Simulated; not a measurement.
# RuN, LDA with spin-orbit coupling: a self-consistent calculation at fixed positions

Program: an electronic-structure code (development build), plane waves with its own PAW datasets. The cell is a known structure type with other elements put in, at an estimated volume. It was generated, and needn't be a real material.

## Input

Lengths are in Å, energies in eV and positions fractional. Keys for the starting density, mixing and convergence are left out.

```yaml
crystal:
  lattice:
    - [0.0, 2.068432, 2.068432]
    - [2.068432, 0.0, 2.068432]
    - [2.068432, 2.068432, 0.0]
  atoms:
    - { symbol: Ru, position: [0.0, 0.0, 0.0], spin: 2, spin_axis: [0.70711, 0.70711, 0.0] }
    - { symbol: "N", position: [0.5, 0.5, 0.5] }
kpoints:
  mp_grid: { grid: [7, 7, 7], shift: [0.0, 0.0, 0.0] }
magnetization:
  noncollinear: true
  spin_orbit: true
scf:
  occupations: { method: fermi_dirac }
hamiltonian:
  pseudopotentials: { kind: paw_fr }
  xc: lda
basis:
  ecutwfc: 420
```

## Result

- Free energy: -6132.0805 eV per cell, -3066.0403 eV per atom (its zero depends on the PAW datasets)
- Energy extrapolated to zero smearing: -6132.0301 eV per cell
- Valence electrons: 21
- k-points at the start of the run: 64
- Spin: spinor wavefunctions, with every site's spin moment under 0.01 μB

Electrons near each atom are the smooth valence density's integral over a sphere (radii in Å: Ru 1.40, N 1.02). The spheres may overlap, only waves up to 11 Å⁻¹ are summed, and the values aren't ionic charges.

| Atom | Electrons |
|---|---|
| Ru 1 | 15.93 |
| N 2 | 5.15 |

Long-wave Fourier components of the smooth valence density, as its integral over the cell times exp(-iG·r), in electrons:

| h k l | d, Å | Re | Im |
|---|---|---|---|
| 0 0 1 | 2.388 | 4.88 | 0.00 |
| 0 1 0 | 2.388 | 4.88 | 0.00 |
| 1 0 0 | 2.388 | 4.88 | 0.00 |
| 1 1 1 | 2.388 | 4.88 | 0.00 |
| 0 1 1 | 2.068 | 8.27 | 0.00 |
| 1 0 1 | 2.068 | 8.27 | 0.00 |
| 1 1 0 | 2.068 | 8.27 | 0.00 |
| 0 1 -1 | 1.463 | 3.87 | 0.00 |
| 1 0 -1 | 1.463 | 3.87 | 0.00 |
| 1 1 2 | 1.463 | 3.87 | 0.00 |
| 1 2 1 | 1.463 | 3.87 | 0.00 |
| 1 -1 0 | 1.463 | 3.87 | 0.00 |
| 2 1 1 | 1.463 | 3.87 | 0.00 |
| 1 2 2 | 1.247 | 1.10 | 0.00 |

This state isn't known to be the ground state.
